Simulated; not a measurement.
# ReSc3C4, LC-ωPBE: a self-consistent calculation at fixed positions

Program: an electronic-structure code (development build), plane waves with its own PAW datasets. The cell is a known structure type with other elements put in, then strained and with its atoms displaced. It was generated, and needn't be a real material.

## Input

Lengths are in Å, energies in eV and positions fractional. Keys for the starting density, mixing and convergence are left out.

```yaml
crystal:
  lattice:
    - [-0.084165, 4.350272, 0.050382]
    - [3.486752, -0.06534, 0.028346]
    - [1.65123, 2.073385, -6.110984]
  atoms:
    - { symbol: Re, position: [0.03507, 0.501584, 0.00713] }
    - { symbol: Sc, position: [0.500391, 0.998536, 0.990438] }
    - { symbol: Sc, position: [0.840915, 0.811881, 0.381256] }
    - { symbol: Sc, position: [0.187396, 0.138698, 0.645132] }
    - { symbol: C, position: [0.452778, 0.611906, 0.763932] }
    - { symbol: C, position: [0.788088, 0.618229, 0.743756] }
    - { symbol: C, position: [0.557827, 0.382128, 0.25124] }
    - { symbol: C, position: [0.234371, 0.354589, 0.236259] }
kpoints:
  mp_grid: { grid: [3, 4, 2], shift: [0, 0, 0] }
magnetization:
  spin_polarized: false
scf:
  occupations: { method: fermi_dirac }
hamiltonian:
  pseudopotentials: { kind: paw }
  xc: lc_wpbe
basis:
  ecutwfc: 420
```

## Result

The hybrid ran on the mesh above. Its free energy and density were then corrected to a 4×5×3 mesh, by adding the change that a PBE run showed between the two meshes.

- Free energy: -18274.9969 eV per cell, -2284.3746 eV per atom (its zero depends on the PAW datasets)
- Valence electrons: 64
- k-points at the start of the run: 14
- Spin: not polarised

Electrons near each atom are the smooth valence density's integral over a sphere (radii in Å: Re 1.40, Sc 1.40, C 1.06). The spheres may overlap, only waves up to 11 Å⁻¹ are summed, and the values aren't ionic charges.

| Atom | Electrons |
|---|---|
| Re 1 | 14.37 |
| Sc 2 | 10.06 |
| Sc 3 | 9.73 |
| Sc 4 | 9.76 |
| C 5 | 4.35 |
| C 6 | 4.21 |
| C 7 | 4.14 |
| C 8 | 4.31 |

Long-wave Fourier components of the smooth valence density, as its integral over the cell times exp(-iG·r), in electrons:

| h k l | d, Å | Re | Im |
|---|---|---|---|
| 0 0 1 | 6.149 | 10.1 | 1.03 |
| 1 0 0 | 4.129 | 5.26 | -2.86 |
| 1 0 1 | 4.069 | 3.62 | -4.26 |
| 0 1 0 | 3.368 | -2.79 | 0.91 |
| 0 1 1 | 3.338 | -6.08 | 0.79 |
| 0 0 2 | 3.074 | 4.25 | 0.07 |
| 1 0 -1 | 3.018 | -7.52 | -1.78 |
| 1 0 2 | 2.948 | -6.22 | -1.06 |
| 1 -1 0 | 2.771 | 2.98 | -1.67 |
| 0 1 -1 | 2.677 | -6.42 | -2.89 |
| 1 1 1 | 2.669 | 2.45 | 1.51 |
| 0 1 2 | 2.633 | -5.84 | 1.84 |
| 1 -1 -1 | 2.528 | -19.1 | 3.41 |
| 1 -1 1 | 2.525 | -18.3 | 3.63 |

This state isn't known to be the ground state.
